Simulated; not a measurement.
# Mg3Ce3Ca3, a composed functional: a self-consistent calculation at fixed positions

Program: an electronic-structure code (development build), plane waves with its own PAW datasets. The cell is a known structure type with other elements put in, at an estimated volume. It was generated, and needn't be a real material.

## Input

Lengths are in Å, energies in eV and positions fractional. Keys for the starting density, mixing and convergence are left out.

```yaml
crystal:
  lattice:
    - [3.850071, 6.668516, 0.0]
    - [-3.850071, 6.668516, 0.0]
    - [0.0, 0.0, 4.69296]
  atoms:
    - { symbol: Mg, position: [0.2433, 0.7567, 0.5] }
    - { symbol: Mg, position: [0.7567, 0.0, 0.5] }
    - { symbol: Mg, position: [0.0, 0.2433, 0.5] }
    - { symbol: Ce, position: [0.57157, 0.42843, 0.0] }
    - { symbol: Ce, position: [0.42843, 0.0, 0.0] }
    - { symbol: Ce, position: [0.0, 0.57157, 0.0] }
    - { symbol: Ca, position: [0.6667, 0.6666, 0.5] }
    - { symbol: Ca, position: [0.3333, 0.3334, 0.5] }
    - { symbol: Ca, position: [0.0, 0.0, 0.0] }
kpoints:
  mp_grid: { grid: [3, 3, 4], shift: [0.0, 0.0, 0.0] }
magnetization:
  spin_polarized: false
scf:
  occupations: { method: fermi_dirac }
  lower_state_search: standard
hamiltonian:
  pseudopotentials: { kind: paw }
  xc: { exchange: r2scan, correlation: pbe }
basis:
  ecutwfc: 500
```

## Result

- Free energy: -31006.6888 eV per cell, -3445.1876 eV per atom (its zero depends on the PAW datasets)
- Energy extrapolated to zero smearing: -31006.3117 eV per cell
- Valence electrons: 96
- k-points at the start of the run: 12
- Spin: not polarised

Electrons near each atom are the smooth valence density's integral over a sphere (radii in Å: Mg 1.40, Ce 1.40, Ca 1.40). The spheres may overlap, only waves up to 11 Å⁻¹ are summed, and the values aren't ionic charges.

| Atom | Electrons |
|---|---|
| Mg 1 | 9.03 |
| Mg 2 | 9.03 |
| Mg 3 | 9.03 |
| Ce 4 | 9.33 |
| Ce 5 | 9.33 |
| Ce 6 | 9.33 |
| Ca 7 | 8.64 |
| Ca 8 | 8.64 |
| Ca 9 | 8.56 |

Long-wave Fourier components of the smooth valence density, as its integral over the cell times exp(-iG·r), in electrons:

| h k l | d, Å | Re | Im |
|---|---|---|---|
| 0 1 0 | 6.668 | 2.14 | 0.00 |
| 1 1 0 | 6.668 | 2.15 | 0.00 |
| 1 0 0 | 6.668 | 2.15 | 0.00 |
| 0 0 1 | 4.693 | -9.52 | 0.00 |
| 1 2 0 | 3.850 | 5.24 | 4.71 |
| 1 -1 0 | 3.850 | 5.24 | 4.71 |
| 2 1 0 | 3.850 | 5.24 | -4.71 |
| 0 1 1 | 3.838 | -0.35 | 0.00 |
| 0 1 -1 | 3.838 | -0.35 | 0.00 |
| 1 1 1 | 3.838 | -0.36 | 0.00 |
| 1 1 -1 | 3.838 | -0.36 | 0.00 |
| 1 0 1 | 3.838 | -0.36 | 0.00 |
| 1 0 -1 | 3.838 | -0.36 | 0.00 |
| 0 2 0 | 3.334 | 4.48 | 0.00 |

This state isn't known to be the ground state.
